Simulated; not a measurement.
# Zn2Fe4O8, revPBE: a self-consistent calculation at fixed positions

Program: an electronic-structure code (development build), plane waves with its own PAW datasets. The cell matches entry 1010130 of the Crystallography Open Database, at 0.960 times its volume per atom.

## Input

Lengths are in Å, energies in eV and positions fractional. Keys for the starting density, mixing and convergence are left out.

```yaml
crystal:
  lattice:
    - [0.0, 4.11864227, 4.11864227]
    - [4.11864227, 0.0, 4.11864227]
    - [4.11864227, 4.11864227, 0.0]
  atoms:
    - { symbol: Zn, position: [0.0, 0.0, 0.0] }
    - { symbol: Zn, position: [0.25, 0.25, 0.25] }
    - { symbol: Fe, position: [0.625, 0.625, 0.625] }
    - { symbol: Fe, position: [0.125, 0.625, 0.625] }
    - { symbol: Fe, position: [0.625, 0.625, 0.125] }
    - { symbol: Fe, position: [0.625, 0.125, 0.625] }
    - { symbol: O, position: [0.375, 0.375, 0.375] }
    - { symbol: O, position: [0.375, 0.875, 0.875] }
    - { symbol: O, position: [0.375, 0.375, 0.875] }
    - { symbol: O, position: [0.875, 0.375, 0.875] }
    - { symbol: O, position: [0.875, 0.375, 0.375] }
    - { symbol: O, position: [0.875, 0.875, 0.875] }
    - { symbol: O, position: [0.375, 0.875, 0.375] }
    - { symbol: O, position: [0.875, 0.875, 0.375] }
kpoints:
  mp_grid: { grid: [4, 4, 4], shift: [0.0, 0.0, 0.0] }
magnetization:
  spin_polarized: false
scf:
  occupations: { method: tetrahedron }
  lower_state_search: "off"
hamiltonian:
  pseudopotentials: { kind: paw }
  xc: revpbe
basis:
  ecutwfc: 420
```

## Result

- Free energy: -29123.5009 eV per cell, -2080.2501 eV per atom (its zero depends on the PAW datasets)
- Valence electrons: 136
- k-points at the start of the run: 8
- Spin: not polarised

Electrons near each atom are the smooth valence density's integral over a sphere (radii in Å: Zn 1.40, Fe 1.40, O 0.95). The spheres may overlap, only waves up to 11 Å⁻¹ are summed, and the values aren't ionic charges.

| Atom | Electrons |
|---|---|
| Zn 1 | 13.23 |
| Zn 2 | 13.23 |
| Fe 3 | 15.92 |
| Fe 4 | 15.92 |
| Fe 5 | 15.92 |
| Fe 6 | 15.92 |
| O 7 | 5.70 |
| O 8 | 5.70 |
| O 9 | 5.70 |
| O 10 | 5.70 |
| O 11 | 5.70 |
| O 12 | 5.70 |
| O 13 | 5.70 |
| O 14 | 5.70 |

Long-wave Fourier components of the smooth valence density, as its integral over the cell times exp(-iG·r), in electrons:

| h k l | d, Å | Re | Im |
|---|---|---|---|
| 0 0 1 | 4.756 | -9.20 | 9.20 |
| 0 1 0 | 4.756 | -9.20 | 9.20 |
| 1 0 0 | 4.756 | -9.20 | 9.20 |
| 1 1 1 | 4.756 | -9.20 | -9.20 |
| 0 1 -1 | 2.912 | 16.5 | 0.00 |
| 1 0 -1 | 2.912 | 16.5 | 0.00 |
| 1 1 2 | 2.912 | 16.5 | 0.00 |
| 1 2 1 | 2.912 | 16.5 | 0.00 |
| 1 -1 0 | 2.912 | 16.5 | 0.00 |
| 2 1 1 | 2.912 | 16.5 | 0.00 |
| 0 1 2 | 2.484 | 21.8 | 21.8 |
| 0 2 1 | 2.484 | 21.8 | 21.8 |
| 1 0 2 | 2.484 | 21.8 | 21.8 |
| 1 1 -1 | 2.484 | 21.8 | -21.8 |

This state isn't known to be the ground state.
